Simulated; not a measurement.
# Mo2As4, a composed functional: a self-consistent calculation at fixed positions

Program: an electronic-structure code (development build), plane waves with its own PAW datasets. The cell is strained, with displaced atoms. It was generated, and needn't be a real material.

## Input

Lengths are in Å, energies in eV and positions fractional. Keys for the starting density, mixing and convergence are left out.

```yaml
crystal:
  lattice:
    - [-0.03587, 3.334984, -0.011486]
    - [4.572366, -1.71677, -0.006852]
    - [-0.753281, 1.699065, -6.855385]
  atoms:
    - { symbol: Mo, position: [0.854546, 0.394662, 0.698459], spin: 2.0 }
    - { symbol: Mo, position: [0.145701, 0.607933, 0.294626], spin: 2.0 }
    - { symbol: As, position: [0.164041, 0.254857, 0.965842], spin: 0.0 }
    - { symbol: As, position: [0.894486, 0.745178, 0.027807], spin: 0.0 }
    - { symbol: As, position: [0.594188, 0.804438, 0.607098], spin: 0.0 }
    - { symbol: As, position: [0.400628, 0.18592, 0.389537], spin: 0.0 }
kpoints:
  mp_grid: { grid: [4, 2, 2], shift: [0, 0, 0] }
magnetization:
  spin_polarized: true
scf:
  occupations: { method: fermi_dirac, width: 0.0136 }
hamiltonian:
  pseudopotentials: { kind: paw }
  xc:
    exchange: pbe
    correlation: pbe
    exx: { coeff: 0.362, omega: 0.211 }
basis:
  ecutwfc: 420
```

## Result

The hybrid ran on the mesh above. Its free energy and density were then corrected to a 6×4×3 mesh, by adding the change that a PBE run showed between the two meshes.

- Free energy: -29350.4392 eV per cell, -4891.7399 eV per atom (its zero depends on the PAW datasets)
- Valence electrons: 88
- k-points at the start of the run: 12
- Spin: collinear, with every site's spin moment under 0.01 μB

Electrons near each atom are the smooth valence density's integral over a sphere (radii in Å: Mo 1.40, As 1.40). The spheres may overlap, only waves up to 11 Å⁻¹ are summed, and the values aren't ionic charges.

| Atom | Electrons |
|---|---|
| Mo 1 | 12.73 |
| Mo 2 | 12.71 |
| As 3 | 14.25 |
| As 4 | 14.26 |
| As 5 | 14.15 |
| As 6 | 14.13 |

Long-wave Fourier components of the smooth valence density, as its integral over the cell times exp(-iG·r), in electrons:

| h k l | d, Å | Re | Im |
|---|---|---|---|
| 0 0 1 | 6.851 | -1.71 | 0.15 |
| 0 1 0 | 4.529 | -8.37 | 0.41 |
| 0 1 -1 | 3.973 | -5.08 | 0.45 |
| 0 1 1 | 3.610 | -0.77 | -0.52 |
| 0 0 2 | 3.426 | 10.0 | 0.26 |
| 1 -1 1 | 3.099 | 3.79 | -1.64 |
| 1 0 0 | 3.050 | 6.18 | -2.72 |
| 1 -1 0 | 3.042 | 4.03 | -2.88 |
| 1 0 1 | 3.012 | 6.78 | -2.76 |
| 0 1 -2 | 2.880 | -9.71 | -0.59 |
| 1 -1 2 | 2.647 | 34.7 | -0.49 |
| 1 0 -1 | 2.605 | 34.6 | -1.91 |
| 0 1 2 | 2.605 | 28.0 | 1.30 |
| 1 -1 -1 | 2.543 | 23.1 | -3.26 |

This state isn't known to be the ground state.
